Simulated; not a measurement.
# Y2O8Ta2, r2SCAN: a self-consistent calculation at fixed positions

Program: an electronic-structure code (development build), plane waves with its own PAW datasets. The cell is strained, with displaced atoms. It was generated, and needn't be a real material.

## Input

Lengths are in Å, energies in eV and positions fractional. Keys for the starting density, mixing and convergence are left out.

```yaml
crystal:
  lattice:
    - [5.519771, -0.02128, 0.007216]
    - [-0.021894, 5.572127, -0.01754]
    - [-0.591267, -0.014036, 5.200476]
  atoms:
    - { symbol: "Y", position: [0.247824, 0.771527, 0.985652] }
    - { symbol: "Y", position: [0.742154, 0.225942, 0.988142] }
    - { symbol: O, position: [0.466852, 0.435684, 0.257659] }
    - { symbol: O, position: [0.010663, 0.417113, 0.756099] }
    - { symbol: O, position: [0.521338, 0.579796, 0.727809] }
    - { symbol: O, position: [0.001358, 0.577627, 0.267034] }
    - { symbol: Ta, position: [0.256371, 0.30782, 0.508992] }
    - { symbol: Ta, position: [0.755963, 0.680478, 0.485001] }
    - { symbol: O, position: [0.087384, 0.072613, 0.250339] }
    - { symbol: O, position: [0.406654, 0.095845, 0.763253] }
    - { symbol: O, position: [0.881941, 0.921848, 0.750056] }
    - { symbol: O, position: [0.611887, 0.909997, 0.276574] }
kpoints:
  mp_grid: { grid: [4, 3, 4], shift: [0.0, 0.0, 0.5] }
magnetization:
  spin_polarized: false
scf:
  occupations: { method: fermi_dirac }
  lower_state_search: "off"
hamiltonian:
  pseudopotentials: { kind: paw }
  xc: r2scan
basis:
  ecutwfc: 500
```

## Result

- Free energy: -32177.0476 eV per cell, -2681.4206 eV per atom (its zero depends on the PAW datasets)
- Energy extrapolated to zero smearing: -32177.0476 eV per cell
- Valence electrons: 96
- k-points at the start of the run: 24
- Spin: not polarised

Electrons near each atom are the smooth valence density's integral over a sphere (radii in Å: Y 1.40, O 0.95, Ta 1.40). The spheres may overlap, only waves up to 11 Å⁻¹ are summed, and the values aren't ionic charges.

| Atom | Electrons |
|---|---|
| Y 1 | 8.71 |
| Y 2 | 8.83 |
| O 3 | 5.76 |
| O 4 | 5.74 |
| O 5 | 5.77 |
| O 6 | 5.77 |
| Ta 7 | 11.41 |
| Ta 8 | 11.79 |
| O 9 | 5.70 |
| O 10 | 5.80 |
| O 11 | 5.74 |
| O 12 | 5.80 |

Long-wave Fourier components of the smooth valence density, as the integral over the cell of the density times exp(-iG·r), in electrons:

| h k l | d, Å | Re | Im |
|---|---|---|---|
| 0 1 0 | 5.572 | -5.89 | 0.07 |
| 1 0 0 | 5.485 | -0.12 | 0.58 |
| 0 0 1 | 5.201 | -5.22 | 1.02 |
| 1 0 -1 | 4.004 | 0.92 | 0.26 |
| 1 -1 0 | 3.925 | 9.64 | 0.89 |
| 1 1 0 | 3.893 | -8.52 | 1.95 |
| 0 1 -1 | 3.814 | 6.37 | -1.61 |
| 0 1 1 | 3.790 | 11.1 | -0.64 |
| 1 0 1 | 3.580 | 0.42 | -1.86 |
| 1 -1 -1 | 3.254 | -23.8 | 1.34 |
| 1 1 -1 | 3.249 | 22.3 | 0.41 |
| 1 -1 1 | 3.025 | -23.2 | -1.88 |
| 1 1 1 | 2.998 | 23.3 | 0.12 |
| 0 2 0 | 2.786 | 0.94 | -1.08 |

This state isn't known to be the ground state.
